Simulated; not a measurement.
# Ni8Tm2B2, PBE +U: a self-consistent calculation at fixed positions

Program: an electronic-structure code (development build), plane waves with its own PAW datasets. The cell matches entry 1511266 of the Crystallography Open Database, at 1.030 times its volume per atom.

## Input

Lengths are in Å, energies in eV and positions fractional. Keys for the starting density, mixing and convergence are left out.

```yaml
crystal:
  lattice:
    - [5.00972673, 0.0, 0.0]
    - [-2.50486336, 4.33855465, 0.0]
    - [0.0, 0.0, 6.98634673]
  atoms:
    - { symbol: Ni, position: [0.3333, 0.6667, 0.0], spin: 2.0 }
    - { symbol: Ni, position: [0.6666, 0.3333, 0.0], spin: -2.0 }
    - { symbol: Tm, position: [0.0, 0.0, 0.0], spin: 2.0 }
    - { symbol: Ni, position: [0.5, 0.0, 0.287], spin: -2.0 }
    - { symbol: Ni, position: [0.5, 0.5, 0.287], spin: 2.0 }
    - { symbol: Ni, position: [0.0, 0.5, 0.287], spin: -2.0 }
    - { symbol: Ni, position: [0.0, 0.5, 0.713], spin: 2.0 }
    - { symbol: Ni, position: [0.5, 0.5, 0.713], spin: -2.0 }
    - { symbol: Ni, position: [0.5, 0.0, 0.713], spin: 2.0 }
    - { symbol: B, position: [0.3333, 0.6667, 0.5] }
    - { symbol: B, position: [0.6666, 0.3333, 0.5] }
    - { symbol: Tm, position: [0.0, 0.0, 0.5], spin: -2.0 }
kpoints:
  mp_grid: { grid: [4, 4, 3], shift: [0.0, 0.0, 0.5] }
magnetization:
  spin_polarized: true
scf:
  occupations: { method: fermi_dirac }
hamiltonian:
  pseudopotentials: { kind: paw }
  xc: pbe
  hubbard:
    projectors: atomic
    sites:
      - { species: Ni, l: d, u_eff: 1.78 }
      - { species: Tm, l: f, u_eff: 5.84 }
basis:
  ecutwfc: 420
```

## Result

- Free energy: -72850.4369 eV per cell, -6070.8697 eV per atom (its zero depends on the PAW datasets)
- Energy extrapolated to zero smearing: -72850.3038 eV per cell
- Valence electrons: 196
- k-points at the start of the run: 26
- Spin: collinear
- Total spin moment of the cell: about 0.1 μB

Electrons near each atom are the smooth valence density's integral over a sphere (radii in Å: Ni 1.38, Tm 1.40, B 1.15). The spheres may overlap, only waves up to 11 Å⁻¹ are summed, and the values aren't ionic charges. The spin moments are the program's own, from other spheres that don't overlap.

| Atom | Electrons | Spin moment, μB |
|---|---|---|
| Ni 1 | 17.70 | 0.00 |
| Ni 2 | 17.70 | 0.00 |
| Tm 3 | 20.73 | 1.75 |
| Ni 4 | 18.05 | 0.00 |
| Ni 5 | 18.05 | 0.00 |
| Ni 6 | 18.05 | 0.01 |
| Ni 7 | 18.05 | 0.01 |
| Ni 8 | 18.05 | 0.00 |
| Ni 9 | 18.05 | 0.00 |
| B 10 | 3.01 | 0.00 |
| B 11 | 3.01 | 0.00 |
| Tm 12 | 20.74 | -1.75 |

Long-wave Fourier components of the smooth valence density, as its integral over the cell times exp(-iG·r), in electrons:

| h k l | d, Å | Re | Im |
|---|---|---|---|
| 0 0 1 | 6.986 | 5.34 | 0.00 |
| 0 1 0 | 4.339 | -11.8 | 0.00 |
| 1 0 0 | 4.339 | -11.8 | -0.01 |
| 1 -1 0 | 4.339 | -11.8 | -0.01 |
| 0 1 1 | 3.686 | -6.26 | 0.00 |
| 0 1 -1 | 3.686 | -6.25 | 0.00 |
| 1 0 1 | 3.686 | -6.26 | 0.00 |
| 1 0 -1 | 3.686 | -6.26 | 0.00 |
| 1 -1 1 | 3.686 | -6.26 | 0.00 |
| 1 -1 -1 | 3.686 | -6.26 | 0.00 |
| 0 0 2 | 3.493 | -11.6 | 0.00 |
| 0 1 2 | 2.721 | 38.5 | 0.00 |
| 0 1 -2 | 2.721 | 38.5 | 0.00 |
| 1 0 2 | 2.721 | 38.5 | 0.00 |

This state isn't known to be the ground state. An open f shell has many self-consistent states, and a run often ends in a higher one.
